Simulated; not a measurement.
# Ga3PO7Tb2Zn4, PBE: a self-consistent calculation at fixed positions

Program: an electronic-structure code (development build), plane waves with its own PAW datasets. The cell is a stack of two films. It was generated, and needn't be a real material.

## Input

Lengths are in Å, energies in eV and positions fractional. Keys for the starting density, mixing and convergence are left out.

```yaml
crystal:
  lattice:
    - [5.360557, -0.063638, -0.016257]
    - [-1.464211, 4.644465, 0.141055]
    - [-0.033108, 0.329437, 11.003157]
  atoms:
    - { symbol: Ga, position: [0.071024, 0.895, 0.222836] }
    - { symbol: Ga, position: [0.568694, 0.786244, 0.400915] }
    - { symbol: Ga, position: [0.96372, 0.397906, 0.401144] }
    - { symbol: P, position: [0.567504, 0.390333, 0.159926] }
    - { symbol: O, position: [0.740443, 0.563977, 0.258527] }
    - { symbol: O, position: [0.009746, 0.832266, 0.05078] }
    - { symbol: O, position: [0.235181, 0.679829, 0.329659] }
    - { symbol: O, position: [0.859709, 0.062476, 0.329035] }
    - { symbol: O, position: [0.363183, 0.18477, 0.223062] }
    - { symbol: O, position: [0.763249, 0.263643, 0.079832] }
    - { symbol: O, position: [0.444427, 0.590441, 0.08239] }
    - { symbol: Tb, position: [0.9081, 0.661946, 0.626115] }
    - { symbol: Tb, position: [0.442556, 0.92443, 0.825454] }
    - { symbol: Zn, position: [0.04326, 0.234283, 0.821337] }
    - { symbol: Zn, position: [0.488531, 0.947469, 0.555443] }
    - { symbol: Zn, position: [0.308787, 0.350707, 0.633786] }
    - { symbol: Zn, position: [0.859051, 0.631481, 0.895405] }
kpoints:
  mp_grid: { grid: [4, 4, 2], shift: [0.0, 0.0, 0.5] }
magnetization:
  spin_polarized: false
scf:
  occupations: { method: fermi_dirac }
  lower_state_search: "off"
hamiltonian:
  pseudopotentials: { kind: paw }
  xc: pbe
basis:
  ecutwfc: 420
```

## Result

- Free energy: -49227.7942 eV per cell, -2895.7526 eV per atom (its zero depends on the PAW datasets)
- Energy extrapolated to zero smearing: -49226.8860 eV per cell
- Valence electrons: 172
- k-points at the start of the run: 16
- Spin: not polarised

Electrons near each atom are the smooth valence density's integral over a sphere (radii in Å: Ga 1.40, P 1.39, O 0.95, Tb 1.40, Zn 1.40). The spheres may overlap, only waves up to 11 Å⁻¹ are summed, and the values aren't ionic charges.

| Atom | Electrons |
|---|---|
| Ga 1 | 13.10 |
| Ga 2 | 12.91 |
| Ga 3 | 12.90 |
| P 4 | 10.08 |
| O 5 | 5.95 |
| O 6 | 5.51 |
| O 7 | 5.78 |
| O 8 | 5.80 |
| O 9 | 6.18 |
| O 10 | 5.66 |
| O 11 | 5.77 |
| Tb 12 | 16.89 |
| Tb 13 | 16.79 |
| Zn 14 | 11.18 |
| Zn 15 | 11.63 |
| Zn 16 | 11.27 |
| Zn 17 | 11.20 |

Long-wave Fourier components of the smooth valence density, as its integral over the cell times exp(-iG·r), in electrons:

| h k l | d, Å | Re | Im |
|---|---|---|---|
| 0 0 1 | 10.989 | -13.6 | -1.34 |
| 0 0 2 | 5.494 | -17.5 | 7.47 |
| 1 0 0 | 5.093 | 9.57 | 4.90 |
| 1 0 1 | 4.643 | 10.5 | -3.22 |
| 0 1 0 | 4.621 | 0.55 | 22.9 |
| 1 0 -1 | 4.599 | -1.81 | 4.04 |
| 0 1 1 | 4.353 | 6.01 | -4.11 |
| 0 1 -1 | 4.172 | 2.38 | -5.55 |
| 1 -1 0 | 4.122 | -9.08 | -8.24 |
| 1 -1 -1 | 3.915 | 9.84 | -9.02 |
| 1 -1 1 | 3.806 | 6.45 | -22.3 |
| 1 0 2 | 3.759 | -15.9 | 18.3 |
| 1 0 -2 | 3.712 | 0.19 | 7.90 |
| 0 0 3 | 3.663 | -3.16 | 11.8 |

This state isn't known to be the ground state.
